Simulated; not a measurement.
# P8Te6, PBE: a self-consistent calculation at fixed positions

Program: an electronic-structure code (development build), plane waves with its own PAW datasets. The cell is a known structure type with other elements put in, then strained and with its atoms displaced. It was generated, and needn't be a real material.

## Input

Lengths are in Å, energies in eV and positions fractional. Keys for the starting density, mixing and convergence are left out.

```yaml
crystal:
  lattice:
    - [-4.399832, 4.424049, 4.464542]
    - [4.560092, -4.276532, 4.477285]
    - [4.264217, 4.140917, -4.317025]
  atoms:
    - { symbol: P, position: [0.172394, 0.210912, 0.183827] }
    - { symbol: P, position: [0.838011, 0.493136, 0.984153] }
    - { symbol: P, position: [0.542018, 0.041261, 0.312649] }
    - { symbol: P, position: [0.913106, 0.774979, 0.403464] }
    - { symbol: P, position: [0.437873, 0.494726, 0.075443] }
    - { symbol: P, position: [0.638872, 0.664299, 0.627084] }
    - { symbol: P, position: [0.952164, 0.301912, 0.476009] }
    - { symbol: P, position: [0.50815, 0.029058, 0.888717] }
    - { symbol: Te, position: [0.23678, 0.656289, 0.381674] }
    - { symbol: Te, position: [0.379629, 0.225306, 0.530003] }
    - { symbol: Te, position: [0.695225, 0.867116, 0.105158] }
    - { symbol: Te, position: [0.230959, 0.859581, 0.964572] }
    - { symbol: Te, position: [0.679748, 0.430998, 0.228034] }
    - { symbol: Te, position: [0.870494, 0.148095, 0.799495] }
kpoints:
  mp_grid: { grid: [3, 3, 3], shift: [0.0, 0.5, 0.5] }
magnetization:
  spin_polarized: false
scf:
  occupations: { method: fermi_dirac }
  lower_state_search: "off"
hamiltonian:
  pseudopotentials: { kind: paw }
  xc: pbe
basis:
  ecutwfc: 420
```

## Result

- Free energy: -47913.1641 eV per cell, -3422.3689 eV per atom (its zero depends on the PAW datasets)
- Energy extrapolated to zero smearing: -47913.0109 eV per cell
- Valence electrons: 136
- k-points at the start of the run: 14
- Spin: not polarised

Electrons near each atom are the smooth valence density's integral over a sphere (radii in Å: P 1.39, Te 1.40). The spheres may overlap, only waves up to 11 Å⁻¹ are summed, and the values aren't ionic charges.

| Atom | Electrons |
|---|---|
| P 1 | 4.30 |
| P 2 | 4.24 |
| P 3 | 4.60 |
| P 4 | 4.51 |
| P 5 | 4.68 |
| P 6 | 3.98 |
| P 7 | 4.02 |
| P 8 | 4.42 |
| Te 9 | 13.87 |
| Te 10 | 14.04 |
| Te 11 | 14.05 |
| Te 12 | 14.17 |
| Te 13 | 14.60 |
| Te 14 | 13.95 |

Long-wave Fourier components of the smooth valence density, as its integral over the cell times exp(-iG·r), in electrons:

| h k l | d, Å | Re | Im |
|---|---|---|---|
| 0 1 0 | 6.394 | 6.33 | -0.43 |
| 1 0 0 | 6.290 | -11.2 | 4.32 |
| 1 -1 0 | 6.242 | -7.95 | -3.26 |
| 1 0 -1 | 6.163 | 0.30 | 4.20 |
| 0 1 -1 | 6.076 | 2.46 | -4.61 |
| 0 0 1 | 6.045 | 7.26 | -18.5 |
| 1 1 -1 | 4.467 | 4.25 | -21.1 |
| 1 -1 -1 | 4.408 | 4.34 | 5.85 |
| 1 -1 1 | 4.279 | -12.6 | 3.90 |
| 1 1 0 | 3.681 | 11.0 | 0.01 |
| 1 -2 0 | 3.652 | 4.30 | 24.0 |
| 0 2 -1 | 3.634 | 2.86 | 33.8 |
| 2 0 -1 | 3.631 | 12.1 | -28.3 |
| 0 1 1 | 3.614 | 25.6 | 28.5 |

This state isn't known to be the ground state.
